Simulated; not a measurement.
# GdC2, r2SCAN: a self-consistent calculation at fixed positions

Program: an electronic-structure code (development build), plane waves with its own PAW datasets. The cell is a known structure type with other elements put in, then strained and with its atoms displaced. It was generated, and needn't be a real material.

## Input

Lengths are in Å, energies in eV and positions fractional. Keys for the starting density, mixing and convergence are left out.

```yaml
crystal:
  lattice:
    - [0.013156, 3.715572, -0.029854]
    - [3.72913, 0.013156, 0.081244]
    - [1.80278, 1.889484, -3.126665]
  atoms:
    - { symbol: Gd, position: [0.981268, 0.977962, 0.003048] }
    - { symbol: C, position: [0.376176, 0.384346, 0.208971] }
    - { symbol: C, position: [0.637291, 0.633457, 0.769935] }
kpoints:
  mp_grid: { grid: [6, 6, 6], shift: [0.5, 0.5, 0.0] }
magnetization:
  spin_polarized: false
scf:
  occupations: { method: cold, width: 0.049 }
hamiltonian:
  pseudopotentials: { kind: paw }
  xc: r2scan
basis:
  ecutwfc: 500
```

## Result

- Free energy: -9842.0310 eV per cell, -3280.6770 eV per atom (its zero depends on the PAW datasets)
- Energy extrapolated to zero smearing: -9842.0316 eV per cell
- Valence electrons: 26
- k-points at the start of the run: 108
- Spin: not polarised

Electrons near each atom are the smooth valence density's integral over a sphere (radii in Å: Gd 1.40, C 1.06). The spheres may overlap, only waves up to 11 Å⁻¹ are summed, and the values aren't ionic charges.

| Atom | Electrons |
|---|---|
| Gd 1 | 15.87 |
| C 2 | 4.00 |
| C 3 | 4.02 |

Long-wave Fourier components of the smooth valence density, as the integral over the cell of the density times exp(-iG·r), in electrons:

| h k l | d, Å | Re | Im |
|---|---|---|---|
| 0 1 0 | 3.270 | 7.58 | 1.77 |
| 1 0 1 | 3.223 | 6.79 | 1.00 |
| 1 0 0 | 3.178 | 7.60 | 1.45 |
| 0 0 1 | 3.150 | 11.7 | -0.16 |
| 0 1 1 | 3.148 | 6.76 | 1.27 |
| 1 1 1 | 2.641 | 13.1 | 2.06 |
| 1 -1 0 | 2.621 | 13.4 | -0.14 |
| 1 -1 1 | 2.058 | 7.39 | -0.23 |
| 1 1 0 | 2.043 | 6.47 | 1.75 |
| 1 1 2 | 2.005 | 7.40 | 1.47 |
| 1 -1 -1 | 1.974 | 6.78 | -0.03 |
| 0 1 -1 | 1.865 | 6.80 | 0.80 |
| 0 2 1 | 1.863 | 7.63 | 1.39 |
| 2 0 1 | 1.858 | 7.61 | 1.21 |

This state isn't known to be the ground state. Spin polarisation was switched off, and a magnetic state may lie much lower.
